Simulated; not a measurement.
# AgBi2Te4Au, PBE: a self-consistent calculation at fixed positions

Program: an electronic-structure code (development build), plane waves with its own PAW datasets. The cell is a crystal's, with a point defect. It was generated, and needn't be a real material.

## Input

Lengths are in Å, energies in eV and positions fractional. Keys for the starting density, mixing and convergence are left out.

```yaml
crystal:
  lattice:
    - [2.249025, 3.864276, 0.001126]
    - [-2.2471, 3.863164, -0.002983]
    - [0.012289, -2.579187, 14.07797]
  atoms:
    - { symbol: Ag, position: [0.991013, 0.992458, 0.985736] }
    - { symbol: Bi, position: [0.433182, 0.350154, 0.261038] }
    - { symbol: Bi, position: [0.57204, 0.553977, 0.721561] }
    - { symbol: Te, position: [0.211516, 0.13811, 0.380673] }
    - { symbol: Te, position: [0.879922, 0.881596, 0.588563] }
    - { symbol: Te, position: [0.382168, 0.283025, 0.899703] }
    - { symbol: Te, position: [0.726202, 0.647826, 0.110491] }
    - { symbol: Au, position: [0.454301, 0.359449, 0.497295] }
kpoints:
  mp_grid: { grid: [5, 5, 2], shift: [0.0, 0.0, 0.0] }
magnetization:
  spin_polarized: false
scf:
  occupations: { method: fermi_dirac, width: 0.0439 }
  lower_state_search: "off"
hamiltonian:
  pseudopotentials: { kind: paw }
  xc: pbe
basis:
  ecutwfc: 420
```

## Result

- Free energy: -73450.0268 eV per cell, -9181.2534 eV per atom (its zero depends on the PAW datasets)
- Energy extrapolated to zero smearing: -73450.0184 eV per cell
- Valence electrons: 132
- k-points at the start of the run: 26
- Spin: not polarised

Electrons near each atom are the smooth valence density's integral over a sphere (radii in Å: Ag 1.40, Bi 1.40, Te 1.40, Au 1.40). The spheres may overlap, only waves up to 11 Å⁻¹ are summed, and the values aren't ionic charges.

| Atom | Electrons |
|---|---|
| Ag 1 | 18.01 |
| Bi 2 | 12.78 |
| Bi 3 | 12.64 |
| Te 4 | 14.55 |
| Te 5 | 14.20 |
| Te 6 | 14.05 |
| Te 7 | 13.99 |
| Au 8 | 18.28 |

Long-wave Fourier components of the smooth valence density, as its integral over the cell times exp(-iG·r), in electrons:

| h k l | d, Å | Re | Im |
|---|---|---|---|
| 0 0 1 | 14.077 | -3.59 | -2.03 |
| 0 0 2 | 7.039 | 23.6 | 1.97 |
| 0 0 3 | 4.692 | 6.83 | 8.42 |
| 1 0 0 | 3.871 | -15.7 | -2.49 |
| 0 1 0 | 3.868 | -2.76 | -17.8 |
| 1 1 -1 | 3.848 | 7.69 | -24.4 |
| 0 1 -1 | 3.822 | 14.9 | 8.75 |
| 1 0 -1 | 3.822 | 21.3 | 7.69 |
| 1 1 0 | 3.800 | 9.36 | 20.6 |
| 1 0 1 | 3.649 | 4.94 | 8.47 |
| 0 1 1 | 3.644 | -2.67 | 9.61 |
| 1 1 -2 | 3.629 | 10.1 | 20.8 |
| 0 1 -2 | 3.532 | -14.3 | -12.6 |
| 1 0 -2 | 3.529 | -18.0 | 5.76 |

This state isn't known to be the ground state.
